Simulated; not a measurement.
# V2N2, revPBE0: a self-consistent calculation at fixed positions

Program: an electronic-structure code (development build), plane waves with its own PAW datasets. The cell is strained, with displaced atoms. It was generated, and needn't be a real material.

## Input

Lengths are in Å, energies in eV and positions fractional. Keys for the starting density, mixing and convergence are left out.

```yaml
crystal:
  lattice:
    - [-2.003615, -0.01203, 1.963375]
    - [2.10837, 0.047384, 2.06813]
    - [0.059414, 3.933513, 0.035354]
  atoms:
    - { symbol: V, position: [0.990689, 0.984302, 0.491479], spin: 2.0 }
    - { symbol: V, position: [0.518122, 0.495781, 0.012191], spin: -2.0 }
    - { symbol: "N", position: [0.006276, 0.006662, 0.001906] }
    - { symbol: "N", position: [0.489039, 0.538981, 0.497715] }
kpoints:
  mp_grid: { grid: [6, 6, 5], shift: [0, 0, 0] }
magnetization:
  spin_polarized: true
scf:
  occupations: { method: fermi_dirac }
hamiltonian:
  pseudopotentials: { kind: paw }
  xc: revpbe0
basis:
  ecutwfc: 420
```

## Result

- Free energy: -6600.5131 eV per cell, -1650.1283 eV per atom (its zero depends on the PAW datasets)
- Energy extrapolated to zero smearing: -6600.5107 eV per cell
- Valence electrons: 36
- k-points at the start of the run: 92
- Spin: collinear
- Total spin moment of the cell: about -0.4 μB

Electrons near each atom are the smooth valence density's integral over a sphere (radii in Å: V 1.40, N 1.02). The spheres may overlap, only waves up to 11 Å⁻¹ are summed, and the values aren't ionic charges. The spin moments are the program's own, from other spheres that don't overlap.

| Atom | Electrons | Spin moment, μB |
|---|---|---|
| V 1 | 13.53 | 0.94 |
| V 2 | 13.46 | -1.21 |
| N 3 | 5.28 | -0.01 |
| N 4 | 5.28 | -0.01 |

Long-wave Fourier components of the smooth valence density, as its integral over the cell times exp(-iG·r), in electrons:

| h k l | d, Å | Re | Im |
|---|---|---|---|
| 0 0 1 | 3.932 | 0.02 | -1.39 |
| 0 1 0 | 2.952 | 0.04 | 1.30 |
| 1 0 0 | 2.805 | 0.03 | 1.03 |
| 0 1 1 | 2.399 | -8.24 | -1.53 |
| 0 1 -1 | 2.324 | -8.13 | -1.80 |
| 1 0 -1 | 2.292 | -7.98 | 0.29 |
| 1 0 1 | 2.275 | -7.80 | 0.61 |
| 1 -1 0 | 2.053 | 16.0 | -0.37 |
| 1 1 0 | 2.014 | 15.8 | -0.15 |
| 0 0 2 | 1.966 | 15.0 | -0.24 |
| 1 -1 -1 | 1.842 | 0.04 | -0.34 |
| 1 1 1 | 1.804 | 0.04 | -1.76 |
| 1 -1 1 | 1.799 | 0.12 | -1.75 |
| 1 1 -1 | 1.780 | 0.10 | -0.34 |

This state isn't known to be the ground state. A hybrid can settle in a wrong state on a partly filled d or f shell, so these values are doubtful.
